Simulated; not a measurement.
# RuAs2S6K2, a composed functional: a self-consistent calculation at fixed positions

Program: an electronic-structure code (development build), plane waves with its own PAW datasets. The cell is a known structure type with other elements put in, at an estimated volume. It was generated, and needn't be a real material.

## Input

Lengths are in Å, energies in eV and positions fractional. Keys for the starting density, mixing and convergence are left out.

```yaml
crystal:
  lattice:
    - [3.356541, 5.813697, 0.0]
    - [-3.356541, 5.813697, 0.0]
    - [0.0, 0.0, 7.199798]
  atoms:
    - { symbol: Ru, position: [0.0, 0.0, 0.0] }
    - { symbol: As, position: [0.3333, 0.3334, 0.0665] }
    - { symbol: As, position: [0.6667, 0.6666, 0.9335] }
    - { symbol: S, position: [0.1163, 0.2205, 0.2262] }
    - { symbol: S, position: [0.6632, 0.1163, 0.2262] }
    - { symbol: S, position: [0.2205, 0.6632, 0.2262] }
    - { symbol: S, position: [0.8837, 0.7795, 0.7738] }
    - { symbol: S, position: [0.3368, 0.8837, 0.7738] }
    - { symbol: S, position: [0.7795, 0.3368, 0.7738] }
    - { symbol: K, position: [0.3333, 0.3334, 0.6033] }
    - { symbol: K, position: [0.6667, 0.6666, 0.3967] }
kpoints:
  mp_grid: { grid: [3, 3, 3], shift: [0.0, 0.0, 0.5] }
magnetization:
  spin_polarized: false
scf:
  occupations: { method: fermi_dirac }
  lower_state_search: "off"
hamiltonian:
  pseudopotentials: { kind: paw }
  xc:
    exchange: { pbe: { weight: 1.0, kappa: 0.868, mu: 0.1516 } }
    correlation: lda
basis:
  ecutwfc: 420
```

## Result

- Free energy: -24117.1352 eV per cell, -2192.4668 eV per atom (its zero depends on the PAW datasets)
- Energy extrapolated to zero smearing: -24116.9991 eV per cell
- Valence electrons: 100
- k-points at the start of the run: 14
- Spin: not polarised

Electrons near each atom are the smooth valence density's integral over a sphere (radii in Å: Ru 1.40, As 1.40, S 1.32, K 1.40). The spheres may overlap, only waves up to 11 Å⁻¹ are summed, and the values aren't ionic charges.

| Atom | Electrons |
|---|---|
| Ru 1 | 14.76 |
| As 2 | 14.18 |
| As 3 | 14.18 |
| S 4 | 5.30 |
| S 5 | 5.30 |
| S 6 | 5.30 |
| S 7 | 5.30 |
| S 8 | 5.30 |
| S 9 | 5.30 |
| K 10 | 7.83 |
| K 11 | 7.83 |

Long-wave Fourier components of the smooth valence density, as its integral over the cell times exp(-iG·r), in electrons:

| h k l | d, Å | Re | Im |
|---|---|---|---|
| 0 0 1 | 7.200 | 31.7 | 0.00 |
| 0 1 0 | 5.814 | -2.81 | 0.00 |
| 1 0 0 | 5.814 | -2.79 | 0.00 |
| 1 1 0 | 5.814 | -2.79 | 0.00 |
| 0 1 1 | 4.523 | -1.00 | 0.00 |
| 0 1 -1 | 4.523 | 15.3 | 0.00 |
| 1 0 1 | 4.523 | -0.99 | 0.00 |
| 1 0 -1 | 4.523 | 15.3 | 0.00 |
| 1 1 1 | 4.523 | 15.3 | 0.00 |
| 1 1 -1 | 4.523 | -0.99 | 0.00 |
| 0 0 2 | 3.600 | 9.38 | 0.00 |
| 1 -1 0 | 3.357 | 35.9 | 0.00 |
| 1 2 0 | 3.357 | 35.9 | 0.00 |
| 2 1 0 | 3.357 | 35.9 | 0.00 |

This state isn't known to be the ground state.
